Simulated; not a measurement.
# Si2H2Sr, a composed functional: a self-consistent calculation at fixed positions

Program: an electronic-structure code (development build), plane waves with its own PAW datasets. The cell is a known structure type with other elements put in, then strained and with its atoms displaced. It was generated, and needn't be a real material.

## Input

Lengths are in Å, energies in eV and positions fractional. Keys for the starting density, mixing and convergence are left out.

```yaml
crystal:
  lattice:
    - [2.105418, 3.651295, 0.002278]
    - [-2.111511, 3.654813, 0.006632]
    - [-0.004657, 0.005502, 4.512421]
  atoms:
    - { symbol: Si, position: [0.329182, 0.330328, 0.466551] }
    - { symbol: Si, position: [0.658953, 0.656566, 0.523408] }
    - { symbol: H, position: [0.337325, 0.331654, 0.102124] }
    - { symbol: H, position: [0.656172, 0.670808, 0.905098] }
    - { symbol: Sr, position: [0.010019, 0.993625, 0.006748] }
kpoints:
  mp_grid: { grid: [5, 5, 4], shift: [0.0, 0.5, 0.5] }
magnetization:
  spin_polarized: false
scf:
  occupations: { method: fermi_dirac, width: 0.0829 }
  lower_state_search: "off"
hamiltonian:
  pseudopotentials: { kind: paw }
  xc: { exchange: { pbe: 0.78, slater: 0.22 }, correlation: lda }
basis:
  ecutwfc: 420
```

## Result

- Free energy: -4870.5187 eV per cell, -974.1037 eV per atom (its zero depends on the PAW datasets)
- Energy extrapolated to zero smearing: -4870.4971 eV per cell
- Valence electrons: 20
- k-points at the start of the run: 50
- Spin: not polarised

Electrons near each atom are the smooth valence density's integral over a sphere (radii in Å: Si 1.40, H 0.66, Sr 1.40). The spheres may overlap, only waves up to 11 Å⁻¹ are summed, and the values aren't ionic charges.

| Atom | Electrons |
|---|---|
| Si 1 | 3.59 |
| Si 2 | 3.53 |
| H 3 | 0.72 |
| H 4 | 0.69 |
| Sr 5 | 8.14 |

Long-wave Fourier components of the smooth valence density, as its integral over the cell times exp(-iG·r), in electrons:

| h k l | d, Å | Re | Im |
|---|---|---|---|
| 0 0 1 | 4.512 | 3.50 | -0.47 |
| 0 1 0 | 3.655 | 3.14 | 0.17 |
| 1 1 0 | 3.653 | 3.32 | -0.28 |
| 1 0 0 | 3.650 | 3.05 | -0.44 |
| 0 1 1 | 2.844 | 3.86 | 0.09 |
| 1 1 1 | 2.843 | 5.55 | -0.17 |
| 1 0 -1 | 2.838 | 5.52 | -0.07 |
| 1 0 1 | 2.837 | 3.74 | -0.39 |
| 0 1 -1 | 2.836 | 5.57 | 0.37 |
| 1 1 -1 | 2.836 | 3.72 | 0.06 |
| 0 0 2 | 2.256 | 4.00 | -0.23 |
| 1 2 0 | 2.111 | 3.94 | 0.08 |
| 1 -1 0 | 2.108 | 3.90 | -0.24 |
| 2 1 0 | 2.107 | 3.89 | -0.15 |

This state isn't known to be the ground state.
